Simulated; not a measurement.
# RbClF4, PBE: a self-consistent calculation at fixed positions

Program: an electronic-structure code (development build), plane waves with its own PAW datasets. The cell is a known structure type with other elements put in, then strained and with its atoms displaced. It was generated, and needn't be a real material.

## Input

Lengths are in Å, energies in eV and positions fractional. Keys for the starting density, mixing and convergence are left out.

```yaml
crystal:
  lattice:
    - [0.05848, 4.022252, 4.087318]
    - [4.120322, -0.102955, 4.248753]
    - [3.946494, 4.009859, 0.070873]
  atoms:
    - { symbol: Rb, position: [0.508422, 0.493732, 0.503961] }
    - { symbol: Cl, position: [0.998131, 0.000234, 0.993783] }
    - { symbol: F, position: [0.130268, 0.132459, 0.130261] }
    - { symbol: F, position: [0.611826, 0.12573, 0.124949] }
    - { symbol: F, position: [0.124946, 0.129602, 0.617706] }
    - { symbol: F, position: [0.133949, 0.620078, 0.12291] }
kpoints:
  mp_grid: { grid: [4, 4, 4], shift: [0.5, 0.0, 0.5] }
magnetization:
  spin_polarized: false
scf:
  occupations: { method: fermi_dirac }
  lower_state_search: "off"
hamiltonian:
  pseudopotentials: { kind: paw }
  xc: pbe
basis:
  ecutwfc: 420
```

## Result

- Free energy: -7573.2124 eV per cell, -1262.2021 eV per atom (its zero depends on the PAW datasets)
- Energy extrapolated to zero smearing: -7573.1075 eV per cell
- Valence electrons: 44
- k-points at the start of the run: 32
- Spin: not polarised

Electrons near each atom are the smooth valence density's integral over a sphere (radii in Å: Rb 1.40, Cl 1.28, F 0.96). The spheres may overlap, only waves up to 11 Å⁻¹ are summed, and the values aren't ionic charges.

| Atom | Electrons |
|---|---|
| Rb 1 | 7.42 |
| Cl 2 | 6.69 |
| F 3 | 6.62 |
| F 4 | 6.63 |
| F 5 | 6.65 |
| F 6 | 6.62 |

Long-wave Fourier components of the smooth valence density, as its integral over the cell times exp(-iG·r), in electrons:

| h k l | d, Å | Re | Im |
|---|---|---|---|
| 0 1 0 | 4.865 | 7.24 | -9.90 |
| 1 1 1 | 4.704 | 6.78 | 10.5 |
| 1 0 0 | 4.616 | 6.99 | -9.50 |
| 0 0 1 | 4.594 | 7.51 | -9.08 |
| 1 1 0 | 4.127 | 9.19 | 0.00 |
| 1 0 1 | 4.066 | 8.58 | -0.31 |
| 0 1 1 | 3.998 | 9.02 | 0.25 |
| 1 2 1 | 2.956 | 7.09 | 1.26 |
| 0 1 -1 | 2.927 | 7.21 | 0.33 |
| 1 -1 0 | 2.891 | 6.99 | -0.09 |
| 2 1 1 | 2.866 | 6.94 | -0.51 |
| 1 1 2 | 2.812 | 6.71 | 0.89 |
| 1 0 -1 | 2.794 | 6.76 | -0.74 |
| 1 2 0 | 2.540 | -8.57 | -6.11 |

This state isn't known to be the ground state.
